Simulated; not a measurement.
# Nb2N6C6Na2Be, r2SCAN: a self-consistent calculation at fixed positions

Program: an electronic-structure code (development build), plane waves with its own PAW datasets. The cell is a crystal's, with a point defect. It was generated, and needn't be a real material.

## Input

Lengths are in Å, energies in eV and positions fractional. Keys for the starting density, mixing and convergence are left out.

```yaml
crystal:
  lattice:
    - [6.824618, 0.047572, -0.007485]
    - [-3.405839, 1.900193, 6.65523]
    - [3.371111, -5.807672, 0.013967]
  atoms:
    - { symbol: Nb, position: [0.984863, 0.991454, 0.989744], spin: 1.0 }
    - { symbol: Nb, position: [0.509068, 0.504423, 0.50424], spin: 1.0 }
    - { symbol: "N", position: [0.437676, 0.315799, 0.726462] }
    - { symbol: "N", position: [0.730864, 0.314358, 0.145818] }
    - { symbol: "N", position: [0.142566, 0.307766, 0.435284] }
    - { symbol: "N", position: [0.560243, 0.690922, 0.284992] }
    - { symbol: "N", position: [0.276019, 0.688641, 0.841344] }
    - { symbol: "N", position: [0.85148, 0.684173, 0.569891] }
    - { symbol: C, position: [0.286824, 0.180578, 0.813036] }
    - { symbol: C, position: [0.812485, 0.182058, 0.074974] }
    - { symbol: C, position: [0.057555, 0.176082, 0.302157] }
    - { symbol: C, position: [0.707412, 0.826777, 0.180446] }
    - { symbol: C, position: [0.188174, 0.824316, 0.929646] }
    - { symbol: C, position: [0.927322, 0.832882, 0.712975] }
    - { symbol: Na, position: [0.198278, 0.584062, 0.191803] }
    - { symbol: Na, position: [0.806039, 0.413836, 0.796836] }
    - { symbol: Be, position: [0.568333, 0.06655, 0.467942] }
kpoints:
  mp_grid: { grid: [3, 3, 3], shift: [0.0, 0.5, 0.0] }
magnetization:
  spin_polarized: true
scf:
  occupations: { method: fermi_dirac, width: 0.1492 }
hamiltonian:
  pseudopotentials: { kind: paw }
  xc: r2scan
basis:
  ecutwfc: 500
```

## Result

- Free energy: -16012.0678 eV per cell, -941.8863 eV per atom (its zero depends on the PAW datasets)
- Energy extrapolated to zero smearing: -16011.9440 eV per cell
- Valence electrons: 100
- k-points at the start of the run: 14
- Spin: collinear
- Total spin moment of the cell: about 1.9 μB

Electrons near each atom are the smooth valence density's integral over a sphere (radii in Å: Nb 1.40, N 1.02, C 1.06, Na 1.40, Be 1.31). The spheres may overlap, only waves up to 11 Å⁻¹ are summed, and the values aren't ionic charges. The spin moments are the program's own, from other spheres that don't overlap.

| Atom | Electrons | Spin moment, μB |
|---|---|---|
| Nb 1 | 12.71 | -0.11 |
| Nb 2 | 11.04 | 1.11 |
| N 3 | 5.33 | -0.02 |
| N 4 | 5.36 | -0.03 |
| N 5 | 5.35 | -0.01 |
| N 6 | 5.18 | -0.02 |
| N 7 | 5.29 | -0.03 |
| N 8 | 5.25 | -0.07 |
| C 9 | 4.53 | 0.04 |
| C 10 | 4.67 | 0.02 |
| C 11 | 4.61 | 0.02 |
| C 12 | 4.47 | 0.02 |
| C 13 | 4.48 | 0.03 |
| C 14 | 4.62 | 0.03 |
| Na 15 | 8.18 | 0.00 |
| Na 16 | 8.21 | 0.00 |
| Be 17 | 1.16 | 0.08 |

Long-wave Fourier components of the smooth valence density, as its integral over the cell times exp(-iG·r), in electrons:

| h k l | d, Å | Re | Im |
|---|---|---|---|
| 0 1 0 | 6.657 | -13.7 | 0.18 |
| 1 0 0 | 5.674 | 7.65 | 2.47 |
| 1 -1 1 | 5.616 | 9.80 | 2.19 |
| 0 0 1 | 5.606 | 6.59 | 1.34 |
| 1 -1 0 | 5.107 | 16.1 | 1.19 |
| 1 0 1 | 5.053 | 17.9 | 0.42 |
| 0 1 -1 | 5.022 | 16.9 | 0.91 |
| 1 1 0 | 3.809 | 20.0 | 0.36 |
| 0 1 1 | 3.804 | 19.1 | 0.52 |
| 1 -2 1 | 3.797 | 19.7 | 0.29 |
| 2 -1 1 | 3.412 | 14.3 | 0.99 |
| 1 0 -1 | 3.398 | 14.9 | -0.61 |
| 1 -1 2 | 3.357 | 13.7 | 1.59 |
| 0 2 0 | 3.329 | -2.31 | 0.58 |

This state isn't known to be the ground state.
